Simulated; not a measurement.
# Cu2FeGeIr4, PBE: a self-consistent calculation at fixed positions

Program: an electronic-structure code (development build), plane waves with its own PAW datasets. The cell is a known structure type with other elements put in, at an estimated volume. It was generated, and needn't be a real material.

## Input

Lengths are in Å, energies in eV and positions fractional. Keys for the starting density, mixing and convergence are left out.

```yaml
crystal:
  lattice:
    - [0.0, 4.879213, 0.0]
    - [4.879213, 0.0, 0.0]
    - [2.439607, 2.439607, -4.815073]
  atoms:
    - { symbol: Cu, position: [0.75, 0.25, 0.5] }
    - { symbol: Cu, position: [0.25, 0.75, 0.5] }
    - { symbol: Fe, position: [0.0, 0.0, 0.0] }
    - { symbol: Ge, position: [0.5, 0.5, 0.0] }
    - { symbol: Ir, position: [0.1345, 0.1345, 0.249] }
    - { symbol: Ir, position: [0.8655, 0.3835, 0.751] }
    - { symbol: Ir, position: [0.6165, 0.6165, 0.249] }
    - { symbol: Ir, position: [0.3835, 0.8655, 0.751] }
kpoints:
  mp_grid: { grid: [4, 4, 4], shift: [0.0, 0.0, 0.5] }
magnetization:
  spin_polarized: false
scf:
  occupations: { method: fermi_dirac }
  lower_state_search: "off"
hamiltonian:
  pseudopotentials: { kind: paw }
  xc: pbe
basis:
  ecutwfc: 420
```

## Result

- Free energy: -69748.0577 eV per cell, -8718.5072 eV per atom (its zero depends on the PAW datasets)
- Energy extrapolated to zero smearing: -69747.9228 eV per cell
- Valence electrons: 136
- k-points at the start of the run: 11
- Spin: not polarised

Electrons near each atom are the smooth valence density's integral over a sphere (radii in Å: Cu 1.40, Fe 1.40, Ge 1.40, Ir 1.40). The spheres may overlap, only waves up to 11 Å⁻¹ are summed, and the values aren't ionic charges.

| Atom | Electrons |
|---|---|
| Cu 1 | 20.63 |
| Cu 2 | 20.63 |
| Fe 3 | 17.25 |
| Ge 4 | 15.93 |
| Ir 5 | 16.89 |
| Ir 6 | 16.89 |
| Ir 7 | 16.89 |
| Ir 8 | 16.89 |

Long-wave Fourier components of the smooth valence density, as its integral over the cell times exp(-iG·r), in electrons:

| h k l | d, Å | Re | Im |
|---|---|---|---|
| 0 0 1 | 4.815 | -7.69 | 0.00 |
| 0 1 0 | 4.352 | -0.16 | 0.00 |
| 0 1 1 | 4.352 | -0.16 | 0.00 |
| 1 0 0 | 4.352 | -0.16 | 0.00 |
| 1 0 1 | 4.352 | -0.16 | 0.00 |
| 1 1 1 | 3.450 | -7.88 | 0.00 |
| 1 -1 0 | 3.450 | -7.88 | 0.00 |
| 1 1 0 | 2.804 | 48.4 | -37.0 |
| 1 1 2 | 2.804 | 48.4 | 37.0 |
| 1 -1 -1 | 2.804 | 48.4 | 37.0 |
| 1 -1 1 | 2.804 | 48.4 | -37.0 |
| 0 1 2 | 2.682 | 2.93 | 0.00 |
| 0 1 -1 | 2.682 | 2.93 | 0.00 |
| 1 0 -1 | 2.682 | 2.93 | 0.00 |

This state isn't known to be the ground state.
